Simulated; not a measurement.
# Se4Sb4Br4, r2SCAN: a self-consistent calculation at fixed positions

Program: an electronic-structure code (development build), plane waves with its own PAW datasets. The cell is a known structure type with other elements put in, then strained and with its atoms displaced. It was generated, and needn't be a real material.

## Input

Lengths are in Å, energies in eV and positions fractional. Keys for the starting density, mixing and convergence are left out.

```yaml
crystal:
  lattice:
    - [8.509574, -0.040984, -0.10393]
    - [-0.048729, 10.141678, 0.037036]
    - [-0.050013, 0.01499, 4.095177]
  atoms:
    - { symbol: Se, position: [0.842391, 0.049355, 0.25379] }
    - { symbol: Se, position: [0.158355, 0.953343, 0.764032] }
    - { symbol: Se, position: [0.33784, 0.448485, 0.256863] }
    - { symbol: Se, position: [0.665908, 0.554509, 0.75154] }
    - { symbol: Sb, position: [0.122234, 0.130064, 0.251315] }
    - { symbol: Sb, position: [0.881181, 0.871435, 0.776585] }
    - { symbol: Sb, position: [0.616188, 0.369013, 0.228194] }
    - { symbol: Sb, position: [0.3884, 0.621453, 0.744538] }
    - { symbol: Br, position: [0.50872, 0.831605, 0.251948] }
    - { symbol: Br, position: [0.496127, 0.173744, 0.757488] }
    - { symbol: Br, position: [0.002939, 0.672079, 0.243804] }
    - { symbol: Br, position: [0.004219, 0.328693, 0.75772] }
kpoints:
  mp_grid: { grid: [2, 2, 5], shift: [0.5, 0.0, 0.5] }
magnetization:
  spin_polarized: false
scf:
  occupations: { method: fermi_dirac }
  lower_state_search: "off"
hamiltonian:
  pseudopotentials: { kind: paw }
  xc: r2scan
basis:
  ecutwfc: 500
```

## Result

- Free energy: -59085.7532 eV per cell, -4923.8128 eV per atom (its zero depends on the PAW datasets)
- Energy extrapolated to zero smearing: -59085.7531 eV per cell
- Valence electrons: 152
- k-points at the start of the run: 10
- Spin: not polarised

Electrons near each atom are the smooth valence density's integral over a sphere (radii in Å: Se 1.40, Sb 1.40, Br 1.40). The spheres may overlap, only waves up to 11 Å⁻¹ are summed, and the values aren't ionic charges.

| Atom | Electrons |
|---|---|
| Se 1 | 15.08 |
| Se 2 | 15.09 |
| Se 3 | 15.09 |
| Se 4 | 15.08 |
| Sb 5 | 12.93 |
| Sb 6 | 12.93 |
| Sb 7 | 12.89 |
| Sb 8 | 12.95 |
| Br 9 | 6.02 |
| Br 10 | 6.03 |
| Br 11 | 6.03 |
| Br 12 | 6.03 |

Long-wave Fourier components of the smooth valence density, as its integral over the cell times exp(-iG·r), in electrons:

| h k l | d, Å | Re | Im |
|---|---|---|---|
| 0 1 0 | 10.141 | -0.03 | -0.71 |
| 1 0 0 | 8.507 | 0.23 | 0.14 |
| 1 -1 0 | 6.548 | 47.0 | -0.10 |
| 1 1 0 | 6.487 | 42.6 | 0.32 |
| 0 2 0 | 5.071 | 31.0 | -0.56 |
| 1 -2 0 | 4.374 | 4.30 | -1.06 |
| 1 2 0 | 4.338 | -3.26 | -0.99 |
| 2 0 0 | 4.254 | -0.24 | -0.47 |
| 0 0 1 | 4.094 | 3.74 | -0.10 |
| 2 -1 0 | 3.936 | 15.9 | -1.03 |
| 2 1 0 | 3.909 | -15.2 | -0.21 |
| 0 1 1 | 3.806 | -29.2 | -0.18 |
| 0 1 -1 | 3.787 | 32.1 | 0.99 |
| 1 0 -1 | 3.725 | 2.05 | 1.78 |

This state isn't known to be the ground state.
